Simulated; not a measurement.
# Se2Sm2Cu2, PBE: a self-consistent calculation at fixed positions

Program: an electronic-structure code (development build), plane waves with its own PAW datasets. The cell is a known structure type with other elements put in, at an estimated volume. It was generated, and needn't be a real material.

## Input

Lengths are in Å, energies in eV and positions fractional. Keys for the starting density, mixing and convergence are left out.

```yaml
crystal:
  lattice:
    - [4.270129, 0.0, 0.0]
    - [0.0, 4.270129, 0.0]
    - [0.0, 0.0, 7.102995]
  atoms:
    - { symbol: Se, position: [0.25, 0.25, 0.723] }
    - { symbol: Se, position: [0.75, 0.75, 0.277] }
    - { symbol: Sm, position: [0.25, 0.25, 0.151], spin: 5, spin_axis: [0.51343, 0.79542, 0.32201] }
    - { symbol: Sm, position: [0.75, 0.75, 0.849], spin: 5, spin_axis: [0.91842, -0.33594, -0.20893] }
    - { symbol: Cu, position: [0.75, 0.25, 0.5], spin: 1, spin_axis: [0.34517, 0.48084, 0.80601] }
    - { symbol: Cu, position: [0.25, 0.75, 0.5], spin: 1, spin_axis: [0.19793, 0.69165, 0.69458] }
kpoints:
  mp_grid: { grid: [4, 4, 3], shift: [0.0, 0.0, 0.0] }
magnetization:
  noncollinear: true
  spin_orbit: false
scf:
  occupations: { method: fermi_dirac, width: 0.024 }
hamiltonian:
  pseudopotentials: { kind: paw }
  xc: pbe
basis:
  ecutwfc: 420
```

## Result

- Free energy: -40681.7408 eV per cell, -6780.2901 eV per atom (its zero depends on the PAW datasets)
- Energy extrapolated to zero smearing: -40681.7281 eV per cell
- Valence electrons: 102
- k-points at the start of the run: 27
- Spin: spinor wavefunctions
- Total spin moment of the cell: about (12.4, 5.3, 1.7) μB

Electrons near each atom are the smooth valence density's integral over a sphere (radii in Å: Se 1.40, Sm 1.40, Cu 1.40). The spheres may overlap, only waves up to 11 Å⁻¹ are summed, and the values aren't ionic charges. The spin moments are the program's own, under a smooth weight round each atom that overlaps its neighbours', so an atom can show some of a neighbour's spin and they needn't add up to the total.

| Atom | Electrons | Spin moment (x, y, z), μB |
|---|---|---|
| Se 1 | 15.11 | 0.03, 0.01, 0.01 |
| Se 2 | 15.11 | 0.03, 0.01, 0.01 |
| Sm 3 | 13.85 | 5.06, 2.19, 0.69 |
| Sm 4 | 13.85 | 5.06, 2.18, 0.69 |
| Cu 5 | 18.41 | 0.07, 0.03, 0.01 |
| Cu 6 | 18.41 | 0.07, 0.03, 0.01 |

Long-wave Fourier components of the smooth valence density, as its integral over the cell times exp(-iG·r), in electrons:

| h k l | d, Å | Re | Im |
|---|---|---|---|
| 0 0 1 | 7.103 | -24.6 | 0.00 |
| 0 1 1 | 3.660 | 7.18 | 0.00 |
| 0 1 -1 | 3.660 | -7.18 | 0.00 |
| 1 0 1 | 3.660 | 7.18 | 0.00 |
| 1 0 -1 | 3.660 | -7.18 | 0.00 |
| 0 0 2 | 3.551 | 2.07 | 0.00 |
| 1 1 0 | 3.019 | -10.3 | 0.00 |
| 1 -1 0 | 3.019 | 10.3 | 0.00 |
| 1 1 1 | 2.779 | -34.1 | 0.00 |
| 1 1 -1 | 2.779 | -34.1 | 0.00 |
| 1 -1 1 | 2.779 | 34.1 | 0.00 |
| 1 -1 -1 | 2.779 | 34.1 | 0.00 |
| 0 1 2 | 2.731 | -21.9 | 0.00 |
| 0 1 -2 | 2.731 | 21.9 | 0.00 |

This state isn't known to be the ground state. An open f shell has many self-consistent states, and a run often ends in a higher one.
